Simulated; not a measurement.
# Pt6Y2, a composed functional: a self-consistent calculation at fixed positions

Program: an electronic-structure code (development build), plane waves with its own PAW datasets. The cell is a known structure type with other elements put in, at an estimated volume, with no exact symmetry. It was generated, and needn't be a real material.

## Input

Lengths are in Å, energies in eV and positions fractional. Keys for the starting density, mixing and convergence are left out.

```yaml
crystal:
  lattice:
    - [3.08116295, 4.95461229, 0.00060045]
    - [3.12834241, -4.98520207, -0.11706253]
    - [0.07997223, -0.0523877, -4.20459676]
  atoms:
    - { symbol: Pt, position: [0.831721, 0.183952, 0.772351] }
    - { symbol: Pt, position: [0.150635, 0.805176, 0.292619] }
    - { symbol: "Y", position: [0.333676, 0.610583, 0.766998] }
    - { symbol: "Y", position: [0.6258, 0.358262, 0.227412] }
    - { symbol: Pt, position: [0.295053, 0.134419, 0.769117] }
    - { symbol: Pt, position: [0.68022, 0.8753, 0.226533] }
    - { symbol: Pt, position: [0.129183, 0.313945, 0.247854] }
    - { symbol: Pt, position: [0.878472, 0.693017, 0.745069] }
kpoints:
  mp_grid: { grid: [4, 4, 4], shift: [0.5, 0.5, 0.0] }
magnetization:
  spin_polarized: false
scf:
  occupations: { method: fermi_dirac, width: 0.1033 }
  lower_state_search: "off"
hamiltonian:
  pseudopotentials: { kind: paw }
  xc: { exchange: { slater: 0.8, pbe: 0.2 }, correlation: pbe }
basis:
  ecutwfc: 420
```

## Result

- Free energy: -80833.8567 eV per cell, -10104.2321 eV per atom (its zero depends on the PAW datasets)
- Energy extrapolated to zero smearing: -80833.7822 eV per cell
- Valence electrons: 130
- k-points at the start of the run: 32
- Spin: not polarised

Electrons near each atom are the smooth valence density's integral over a sphere (radii in Å: Pt 1.40, Y 1.40). The spheres may overlap, only waves up to 11 Å⁻¹ are summed, and the values aren't ionic charges.

| Atom | Electrons |
|---|---|
| Pt 1 | 17.23 |
| Pt 2 | 17.25 |
| Y 3 | 9.40 |
| Y 4 | 9.30 |
| Pt 5 | 17.20 |
| Pt 6 | 17.14 |
| Pt 7 | 17.31 |
| Pt 8 | 17.29 |

Long-wave Fourier components of the smooth valence density, as its integral over the cell times exp(-iG·r), in electrons:

| h k l | d, Å | Re | Im |
|---|---|---|---|
| 0 1 0 | 5.285 | 9.00 | -1.16 |
| 1 0 0 | 5.243 | 16.8 | -1.74 |
| 1 -1 0 | 4.969 | 5.10 | 0.96 |
| 0 0 1 | 4.202 | 3.54 | 0.44 |
| 0 1 1 | 3.363 | 9.12 | -5.12 |
| 1 0 1 | 3.309 | -8.30 | 6.21 |
| 1 0 -1 | 3.248 | 1.93 | 1.52 |
| 1 -1 -1 | 3.247 | -10.3 | 3.25 |
| 0 1 -1 | 3.219 | -7.30 | -4.90 |
| 1 -1 1 | 3.171 | 13.7 | 5.72 |
| 1 1 0 | 3.103 | -8.68 | 4.42 |
| 1 -2 0 | 2.933 | -13.4 | 2.10 |
| 2 -1 0 | 2.911 | -13.1 | -4.63 |
| 0 2 0 | 2.643 | -28.6 | -0.28 |

This state isn't known to be the ground state.
